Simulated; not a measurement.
# SbF5, r2SCAN: a self-consistent calculation at fixed positions

Program: an electronic-structure code (development build), plane waves with its own PAW datasets. The system is an isolated atom, molecule or cluster in a periodic box.

## Input

Lengths are in Å, energies in eV and positions fractional. Keys for the starting density, mixing and convergence are left out.

```yaml
crystal:
  lattice:
    - [11.348681, 0.0, 0.0]
    - [0.0, 11.901709, 0.0]
    - [0.0, 0.0, 11.207962]
  atoms:
    - { symbol: Sb, position: [0.510198118, 0.502186903, 0.458229953] }
    - { symbol: F, position: [0.650843148, 0.522321652, 0.35354061] }
    - { symbol: F, position: [0.52640165, 0.503140999, 0.64645939] }
    - { symbol: F, position: [0.349156852, 0.471855009, 0.394494294] }
    - { symbol: F, position: [0.543782659, 0.332932845, 0.467741331] }
    - { symbol: F, position: [0.459536327, 0.667067155, 0.470236679] }
kpoints:
  mp_grid: { grid: [1, 1, 1], shift: [0.0, 0.0, 0.0] }
magnetization:
  spin_polarized: false
scf:
  occupations: { method: gaussian, width: 0.0129 }
  lower_state_search: "off"
hamiltonian:
  pseudopotentials: { kind: paw }
  xc: r2scan
basis:
  ecutwfc: 500
```

## Result

- Free energy: -10545.0390 eV per cell, -1757.5065 eV per atom (its zero depends on the PAW datasets)
- Energy extrapolated to zero smearing: -10545.0390 eV per cell
- Valence electrons: 50
- k-points at the start of the run: 1
- Spin: not polarised

Electrons near each atom are the smooth valence density's integral over a sphere (radii in Å: Sb 1.40, F 0.96). The spheres may overlap, only waves up to 11 Å⁻¹ are summed, and the values aren't ionic charges.

| Atom | Electrons |
|---|---|
| Sb 1 | 13.00 |
| F 2 | 6.63 |
| F 3 | 6.59 |
| F 4 | 6.64 |
| F 5 | 6.62 |
| F 6 | 6.62 |

Long-wave Fourier components of the smooth valence density, as its integral over the cell times exp(-iG·r), in electrons:

| h k l | d, Å | Re | Im |
|---|---|---|---|
| 0 1 0 | 11.902 | -41.5 | 0.05 |
| 1 0 0 | 11.349 | -42.2 | 2.15 |
| 0 0 1 | 11.208 | -40.9 | -10.5 |
| 1 1 0 | 8.213 | 35.7 | -2.24 |
| 1 -1 0 | 8.213 | 32.9 | -1.86 |
| 0 1 1 | 8.159 | 32.8 | 8.87 |
| 0 1 -1 | 8.159 | 33.0 | -8.64 |
| 1 0 1 | 7.974 | 35.6 | 5.54 |
| 1 0 -1 | 7.974 | 34.9 | -6.70 |
| 1 1 1 | 6.625 | -29.8 | -3.42 |
| 1 1 -1 | 6.625 | -29.4 | 4.60 |
| 1 -1 1 | 6.625 | -26.5 | -4.75 |
| 1 -1 -1 | 6.625 | -25.6 | 5.65 |
| 0 2 0 | 5.951 | 24.5 | -0.11 |

This state isn't known to be the ground state.
